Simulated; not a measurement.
# SrS, PBE: a self-consistent calculation at fixed positions

Program: an electronic-structure code (development build), plane waves with its own PAW datasets. The cell is a known structure type with other elements put in, then strained and with its atoms displaced. It was generated, and needn't be a real material.

## Input

Lengths are in Å, energies in eV and positions fractional. Keys for the starting density, mixing and convergence are left out.

```yaml
crystal:
  lattice:
    - [-0.042901, 2.987592, 2.945556]
    - [2.923394, -0.019162, 2.921816]
    - [2.931967, 2.972426, -0.027735]
  atoms:
    - { symbol: Sr, position: [0.960332, 0.9994, 0.986932] }
    - { symbol: S, position: [0.495857, 0.492325, 0.502259] }
kpoints:
  mp_grid: { grid: [5, 5, 5], shift: [0.5, 0.5, 0.0] }
magnetization:
  spin_polarized: false
scf:
  occupations: { method: fermi_dirac, width: 0.0471 }
  lower_state_search: "off"
hamiltonian:
  pseudopotentials: { kind: paw }
  xc: pbe
basis:
  ecutwfc: 420
```

## Result

- Free energy: -4450.5231 eV per cell, -2225.2615 eV per atom (its zero depends on the PAW datasets)
- Energy extrapolated to zero smearing: -4450.5231 eV per cell
- Valence electrons: 16
- k-points at the start of the run: 63
- Spin: not polarised

Electrons near each atom are the smooth valence density's integral over a sphere (radii in Å: Sr 1.40, S 1.32). The spheres may overlap, only waves up to 11 Å⁻¹ are summed, and the values aren't ionic charges.

| Atom | Electrons |
|---|---|
| Sr 1 | 8.08 |
| S 2 | 5.41 |

Long-wave Fourier components of the smooth valence density, as the integral over the cell of the density times exp(-iG·r), in electrons:

| h k l | d, Å | Re | Im |
|---|---|---|---|
| 1 0 0 | 3.452 | 1.86 | 1.25 |
| 0 0 1 | 3.428 | 2.01 | 0.49 |
| 0 1 0 | 3.414 | 2.03 | -0.14 |
| 1 1 1 | 3.385 | 1.74 | 1.56 |
| 1 0 1 | 2.989 | 7.10 | 1.52 |
| 0 1 1 | 2.949 | 7.19 | 0.48 |
| 1 1 0 | 2.947 | 7.05 | 1.32 |
| 1 -1 0 | 2.111 | 3.53 | 0.61 |
| 1 0 -1 | 2.103 | 3.53 | 0.47 |
| 0 1 -1 | 2.100 | 3.55 | -0.14 |
| 2 1 1 | 2.097 | 3.11 | 1.50 |
| 1 1 2 | 2.087 | 3.28 | 1.07 |
| 1 2 1 | 2.067 | 3.25 | 0.92 |
| 2 0 1 | 1.806 | 1.09 | 0.95 |

This state isn't known to be the ground state.
